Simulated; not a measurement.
# SeBr, r2SCAN with spin-orbit coupling: a self-consistent calculation at fixed positions

Program: an electronic-structure code (development build), plane waves with its own PAW datasets. The cell is a known structure type with other elements put in, at an estimated volume. It was generated, and needn't be a real material.

## Input

Lengths are in Å, energies in eV and positions fractional. Keys for the starting density, mixing and convergence are left out.

```yaml
crystal:
  lattice:
    - [0.0, 3.243262, 3.243262]
    - [3.243262, 0.0, 3.243262]
    - [3.243262, 3.243262, 0.0]
  atoms:
    - { symbol: Se, position: [0.0, 0.0, 0.0] }
    - { symbol: Br, position: [0.5, 0.5, 0.5] }
kpoints:
  mp_grid: { grid: [5, 5, 5], shift: [0.0, 0.0, 0.0] }
magnetization:
  noncollinear: true
  spin_orbit: true
scf:
  occupations: { method: fermi_dirac }
hamiltonian:
  pseudopotentials: { kind: paw_fr }
  xc: r2scan
basis:
  ecutwfc: 500
```

## Result

- Free energy: -8262.6238 eV per cell, -4131.3119 eV per atom (its zero depends on the PAW datasets)
- Energy extrapolated to zero smearing: -8262.5856 eV per cell
- Valence electrons: 23
- k-points at the start of the run: 10
- Spin: spinor wavefunctions, with every site's spin moment under 0.01 μB

Electrons near each atom are the smooth valence density's integral over a sphere (radii in Å: Se 1.40, Br 1.40). The spheres may overlap, only waves up to 11 Å⁻¹ are summed, and the values aren't ionic charges.

| Atom | Electrons |
|---|---|
| Se 1 | 14.41 |
| Br 2 | 5.79 |

Long-wave Fourier components of the smooth valence density, as its integral over the cell times exp(-iG·r), in electrons:

| h k l | d, Å | Re | Im |
|---|---|---|---|
| 0 1 0 | 3.745 | 8.29 | 0.00 |
| 1 0 0 | 3.745 | 8.29 | 0.00 |
| 0 0 1 | 3.745 | 8.29 | 0.00 |
| 1 1 1 | 3.745 | 8.29 | 0.00 |
| 0 1 1 | 3.243 | 14.4 | 0.00 |
| 1 0 1 | 3.243 | 14.4 | 0.00 |
| 1 1 0 | 3.243 | 14.4 | 0.00 |
| 0 1 -1 | 2.293 | 10.2 | 0.00 |
| 1 0 -1 | 2.293 | 10.2 | 0.00 |
| 1 -1 0 | 2.293 | 10.2 | 0.00 |
| 1 1 2 | 2.293 | 10.2 | 0.00 |
| 1 2 1 | 2.293 | 10.2 | 0.00 |
| 2 1 1 | 2.293 | 10.2 | 0.00 |
| 1 -1 1 | 1.956 | 6.95 | 0.00 |

This state isn't known to be the ground state.
